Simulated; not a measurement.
# O8Ge2Fe4, r2SCAN: a self-consistent calculation at fixed positions

Program: an electronic-structure code (development build), plane waves with its own PAW datasets. The cell is a crystal's, with a point defect. It was generated, and needn't be a real material. It carries a charge of +2 e.

## Input

Lengths are in Å, energies in eV and positions fractional. Keys for the starting density, mixing and convergence are left out.

```yaml
crystal:
  lattice:
    - [-0.137475, 4.204551, 4.117605]
    - [4.334856, -0.108627, 4.088757]
    - [4.250101, 4.090948, -0.023872]
  atoms:
    - { symbol: O, position: [0.120686, 0.099863, 0.147939] }
    - { symbol: Ge, position: [0.833953, 0.875824, 0.882285] }
    - { symbol: Fe, position: [0.470055, 0.531489, 0.513135] }
    - { symbol: Fe, position: [0.997996, 0.483198, 0.486001] }
    - { symbol: Fe, position: [0.516863, 0.524654, 0.990959] }
    - { symbol: Fe, position: [0.537041, 0.987051, 0.486814] }
    - { symbol: O, position: [0.234702, 0.235132, 0.227796] }
    - { symbol: O, position: [0.240264, 0.781095, 0.725749] }
    - { symbol: O, position: [0.219419, 0.240203, 0.762168] }
    - { symbol: O, position: [0.769649, 0.258374, 0.708752] }
    - { symbol: O, position: [0.777927, 0.214089, 0.241876] }
    - { symbol: O, position: [0.777047, 0.749564, 0.750621] }
    - { symbol: Ge, position: [0.236803, 0.740755, 0.260453] }
    - { symbol: O, position: [0.783474, 0.76143, 0.209069] }
kpoints:
  mp_grid: { grid: [4, 4, 4], shift: [0.5, 0.0, 0.0] }
magnetization:
  spin_polarized: false
scf:
  occupations: { method: fermi_dirac }
  lower_state_search: "off"
hamiltonian:
  pseudopotentials: { kind: paw }
  xc: r2scan
total_charge: 2
basis:
  ecutwfc: 500
```

## Result

- Free energy: -31096.8524 eV per cell, -2221.2037 eV per atom (its zero depends on the PAW datasets)
- Energy extrapolated to zero smearing: -31096.5963 eV per cell
- Valence electrons: 138
- k-points at the start of the run: 32
- Spin: not polarised

Electrons near each atom are the smooth valence density's integral over a sphere (radii in Å: O 0.95, Ge 1.40, Fe 1.40). The spheres may overlap, only waves up to 11 Å⁻¹ are summed, and the values aren't ionic charges.

| Atom | Electrons |
|---|---|
| O 1 | 5.53 |
| Ge 2 | 15.41 |
| Fe 3 | 15.66 |
| Fe 4 | 16.02 |
| Fe 5 | 15.53 |
| Fe 6 | 15.42 |
| O 7 | 5.43 |
| O 8 | 5.56 |
| O 9 | 5.38 |
| O 10 | 5.66 |
| O 11 | 5.45 |
| O 12 | 5.95 |
| Ge 13 | 14.18 |
| O 14 | 5.84 |

Long-wave Fourier components of the smooth valence density, as the integral over the cell of the density times exp(-iG·r), in electrons:

| h k l | d, Å | Re | Im |
|---|---|---|---|
| 1 0 0 | 4.979 | -10.7 | 2.02 |
| 0 1 0 | 4.934 | -12.3 | 16.2 |
| 0 0 1 | 4.810 | -15.8 | -3.13 |
| 1 1 1 | 4.774 | 12.9 | -3.66 |
| 0 1 1 | 4.356 | 6.58 | 3.81 |
| 1 0 1 | 4.198 | -9.04 | 4.90 |
| 1 1 0 | 4.115 | 4.45 | 3.11 |
| 1 -1 0 | 3.104 | 8.15 | 11.7 |
| 1 0 -1 | 3.010 | 17.8 | 6.86 |
| 1 2 1 | 2.973 | -7.15 | -3.83 |
| 1 1 2 | 2.947 | -18.6 | -8.43 |
| 2 1 1 | 2.940 | -17.2 | 4.29 |
| 0 1 -1 | 2.938 | 8.14 | 2.72 |
| 1 -1 -1 | 2.652 | 33.8 | -17.1 |

This state isn't known to be the ground state. Spin polarisation was switched off, and a magnetic state may lie much lower.
